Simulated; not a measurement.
# W2Be2B2O6, a composed functional: a self-consistent calculation at fixed positions

Program: an electronic-structure code (development build), plane waves with its own PAW datasets. The cell is a known structure type with other elements put in, then strained and with its atoms displaced. It was generated, and needn't be a real material.

## Input

Lengths are in Å, energies in eV and positions fractional. Keys for the starting density, mixing and convergence are left out.

```yaml
crystal:
  lattice:
    - [4.613556, 0.027368, 0.041495]
    - [2.288534, 4.148852, 0.044218]
    - [1.872769, 1.547112, 5.437084]
  atoms:
    - { symbol: W, position: [0.73877, 0.126042, 0.140617] }
    - { symbol: W, position: [0.236752, 0.850826, 0.860708] }
    - { symbol: Be, position: [0.366859, 0.711424, 0.342863] }
    - { symbol: Be, position: [0.666175, 0.287047, 0.654533] }
    - { symbol: B, position: [0.06152, 0.400413, 0.274417] }
    - { symbol: B, position: [0.949434, 0.605848, 0.714457] }
    - { symbol: O, position: [0.140287, 0.733361, 0.188929] }
    - { symbol: O, position: [0.921781, 0.326064, 0.753281] }
    - { symbol: O, position: [0.35878, 0.083727, 0.265934] }
    - { symbol: O, position: [0.688127, 0.881661, 0.736607] }
    - { symbol: O, position: [0.222124, 0.571047, 0.687542] }
    - { symbol: O, position: [0.774495, 0.381911, 0.34998] }
kpoints:
  mp_grid: { grid: [5, 5, 4], shift: [0.5, 0.5, 0.0] }
magnetization:
  spin_polarized: false
scf:
  occupations: { method: fermi_dirac }
  lower_state_search: "off"
hamiltonian:
  pseudopotentials: { kind: paw }
  xc: { exchange: r2scan, correlation: pbe }
basis:
  ecutwfc: 500
```

## Result

- Free energy: -24692.5563 eV per cell, -2057.7130 eV per atom (its zero depends on the PAW datasets)
- Energy extrapolated to zero smearing: -24692.5048 eV per cell
- Valence electrons: 74
- k-points at the start of the run: 51
- Spin: not polarised

Electrons near each atom are the smooth valence density's integral over a sphere (radii in Å: W 1.40, Be 1.31, B 1.15, O 0.95). The spheres may overlap, only waves up to 11 Å⁻¹ are summed, and the values aren't ionic charges.

| Atom | Electrons |
|---|---|
| W 1 | 13.70 |
| W 2 | 13.63 |
| Be 3 | 4.00 |
| Be 4 | 3.94 |
| B 5 | 4.74 |
| B 6 | 7.28 |
| O 7 | 6.20 |
| O 8 | 6.19 |
| O 9 | 6.13 |
| O 10 | 6.10 |
| O 11 | 6.29 |
| O 12 | 6.14 |

Long-wave Fourier components of the smooth valence density, as its integral over the cell times exp(-iG·r), in electrons:

| h k l | d, Å | Re | Im |
|---|---|---|---|
| 0 0 1 | 5.411 | 8.26 | 1.04 |
| 0 1 0 | 3.972 | 6.01 | 1.18 |
| 1 0 0 | 3.970 | 6.66 | -0.44 |
| 1 1 1 | 3.870 | 13.0 | 0.62 |
| 0 1 1 | 3.736 | -1.77 | -0.88 |
| 1 1 0 | 3.673 | 10.5 | 1.85 |
| 1 0 1 | 3.492 | 6.44 | 1.56 |
| 1 0 -1 | 2.972 | -3.91 | -5.78 |
| 0 1 -1 | 2.847 | 18.7 | 6.73 |
| 1 1 2 | 2.798 | 22.0 | 0.43 |
| 0 0 2 | 2.706 | -23.9 | -1.63 |
| 0 1 2 | 2.597 | -2.63 | -0.76 |
| 1 1 -1 | 2.584 | 3.65 | 4.78 |
| 1 0 2 | 2.434 | 1.25 | 0.21 |

This state isn't known to be the ground state.
